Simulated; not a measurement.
# Tl2HgGeB4, r2SCAN: a self-consistent calculation at fixed positions

Program: an electronic-structure code (development build), plane waves with its own PAW datasets. The cell is a known structure type with other elements put in, at an estimated volume. It was generated, and needn't be a real material.

## Input

Lengths are in Å, energies in eV and positions fractional. Keys for the starting density, mixing and convergence are left out.

```yaml
crystal:
  lattice:
    - [-3.454641, 3.454641, 2.921921]
    - [3.454641, -3.454641, 2.921921]
    - [3.454641, 3.454641, -2.921921]
  atoms:
    - { symbol: Tl, position: [0.5, 0.0, 0.5] }
    - { symbol: Tl, position: [0.0, 0.5, 0.5] }
    - { symbol: Hg, position: [0.5, 0.5, 0.0] }
    - { symbol: Ge, position: [0.0, 0.0, 0.0] }
    - { symbol: B, position: [0.40113, 0.40113, 0.35148] }
    - { symbol: B, position: [0.59887, 0.95035, 0.0] }
    - { symbol: B, position: [0.04965, 0.04965, 0.64852] }
    - { symbol: B, position: [0.95035, 0.59887, 0.0] }
kpoints:
  mp_grid: { grid: [4, 4, 4], shift: [0.0, 0.0, 0.0] }
magnetization:
  spin_polarized: false
scf:
  occupations: { method: fermi_dirac }
  lower_state_search: "off"
hamiltonian:
  pseudopotentials: { kind: paw }
  xc: r2scan
basis:
  ecutwfc: 500
```

## Result

- Free energy: -41660.8649 eV per cell, -5207.6081 eV per atom (its zero depends on the PAW datasets)
- Energy extrapolated to zero smearing: -41660.7875 eV per cell
- Valence electrons: 72
- k-points at the start of the run: 13
- Spin: not polarised

Electrons near each atom are the smooth valence density's integral over a sphere (radii in Å: Tl 1.40, Hg 1.40, Ge 1.40, B 1.15). The spheres may overlap, only waves up to 11 Å⁻¹ are summed, and the values aren't ionic charges.

| Atom | Electrons |
|---|---|
| Tl 1 | 11.27 |
| Tl 2 | 11.27 |
| Hg 3 | 18.78 |
| Ge 4 | 13.25 |
| B 5 | 2.33 |
| B 6 | 2.33 |
| B 7 | 2.33 |
| B 8 | 2.33 |

Long-wave Fourier components of the smooth valence density, as its integral over the cell times exp(-iG·r), in electrons:

| h k l | d, Å | Re | Im |
|---|---|---|---|
| 1 -1 0 | 4.886 | 10.2 | 0.00 |
| 0 0 1 | 4.886 | 10.2 | 0.00 |
| 0 1 0 | 4.462 | -3.76 | 0.00 |
| 0 1 -1 | 4.462 | -3.76 | 0.00 |
| 1 0 0 | 4.462 | -3.76 | 0.00 |
| 1 0 -1 | 4.462 | -3.76 | 0.00 |
| 1 -1 1 | 3.455 | 36.2 | 0.00 |
| 1 -1 -1 | 3.455 | 36.2 | 0.00 |
| 1 1 -1 | 2.922 | 30.6 | 0.00 |
| 0 1 1 | 2.732 | -2.49 | 2.99 |
| 0 1 -2 | 2.732 | -2.49 | 2.99 |
| 1 0 1 | 2.732 | -2.49 | 2.99 |
| 1 0 -2 | 2.732 | -2.49 | 2.99 |
| 1 -2 0 | 2.732 | -2.49 | 2.99 |

This state isn't known to be the ground state.
